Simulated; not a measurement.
# Sc4Sn4Mg2, r2SCAN: a self-consistent calculation at fixed positions

Program: an electronic-structure code (development build), plane waves with its own PAW datasets. The cell is a known structure type with other elements put in, at an estimated volume, with no exact symmetry. It was generated, and needn't be a real material.

## Input

Lengths are in Å, energies in eV and positions fractional. Keys for the starting density, mixing and convergence are left out.

```yaml
crystal:
  lattice:
    - [7.54820849, 0.04117829, 0.03018675]
    - [0.04117829, 7.51351574, -0.03693067]
    - [0.01651796, -0.02020761, 4.09388015]
  atoms:
    - { symbol: Sc, position: [0.16473, 0.67774, 0.502313] }
    - { symbol: Sc, position: [0.323824, 0.176692, 0.499208] }
    - { symbol: Sc, position: [0.833551, 0.318713, 0.480015] }
    - { symbol: Sc, position: [0.667999, 0.827785, 0.498774] }
    - { symbol: Sn, position: [0.371581, 0.873114, 0.995708] }
    - { symbol: Sn, position: [0.130441, 0.381791, 0.994857] }
    - { symbol: Sn, position: [0.635152, 0.122358, 0.998414] }
    - { symbol: Sn, position: [0.875149, 0.632145, 0.999875] }
    - { symbol: Mg, position: [0.000324, 0.005604, 2.1e-05] }
    - { symbol: Mg, position: [0.502772, 0.50458, 0.98949] }
kpoints:
  mp_grid: { grid: [3, 3, 5], shift: [0.5, 0.5, 0.0] }
magnetization:
  spin_polarized: false
scf:
  occupations: { method: fermi_dirac }
  lower_state_search: "off"
hamiltonian:
  pseudopotentials: { kind: paw }
  xc: r2scan
basis:
  ecutwfc: 500
```

## Result

- Free energy: -36575.1294 eV per cell, -3657.5129 eV per atom (its zero depends on the PAW datasets)
- Energy extrapolated to zero smearing: -36575.0615 eV per cell
- Valence electrons: 120
- k-points at the start of the run: 23
- Spin: not polarised

Electrons near each atom are the smooth valence density's integral over a sphere (radii in Å: Sc 1.40, Sn 1.40, Mg 1.40). The spheres may overlap, only waves up to 11 Å⁻¹ are summed, and the values aren't ionic charges.

| Atom | Electrons |
|---|---|
| Sc 1 | 9.44 |
| Sc 2 | 9.40 |
| Sc 3 | 9.41 |
| Sc 4 | 9.44 |
| Sn 5 | 12.50 |
| Sn 6 | 12.53 |
| Sn 7 | 12.51 |
| Sn 8 | 12.52 |
| Mg 9 | 8.89 |
| Mg 10 | 8.86 |

Long-wave Fourier components of the smooth valence density, as its integral over the cell times exp(-iG·r), in electrons:

| h k l | d, Å | Re | Im |
|---|---|---|---|
| 1 0 0 | 7.548 | 1.19 | 0.01 |
| 0 1 0 | 7.513 | 0.64 | 0.77 |
| 1 1 0 | 5.354 | -12.5 | 0.65 |
| 1 -1 0 | 5.296 | -12.8 | 1.73 |
| 0 0 1 | 4.094 | 25.5 | 0.27 |
| 2 0 0 | 3.774 | -2.30 | -0.74 |
| 0 2 0 | 3.756 | -2.47 | -0.96 |
| 1 0 1 | 3.611 | 1.11 | -0.55 |
| 0 1 -1 | 3.610 | 0.48 | 1.03 |
| 1 0 -1 | 3.586 | -1.34 | 1.24 |
| 0 1 1 | 3.580 | -1.20 | 0.63 |
| 2 1 0 | 3.387 | -5.82 | 2.11 |
| 1 2 0 | 3.378 | 6.51 | -1.63 |
| 2 -1 0 | 3.357 | 3.24 | -1.16 |

This state isn't known to be the ground state.
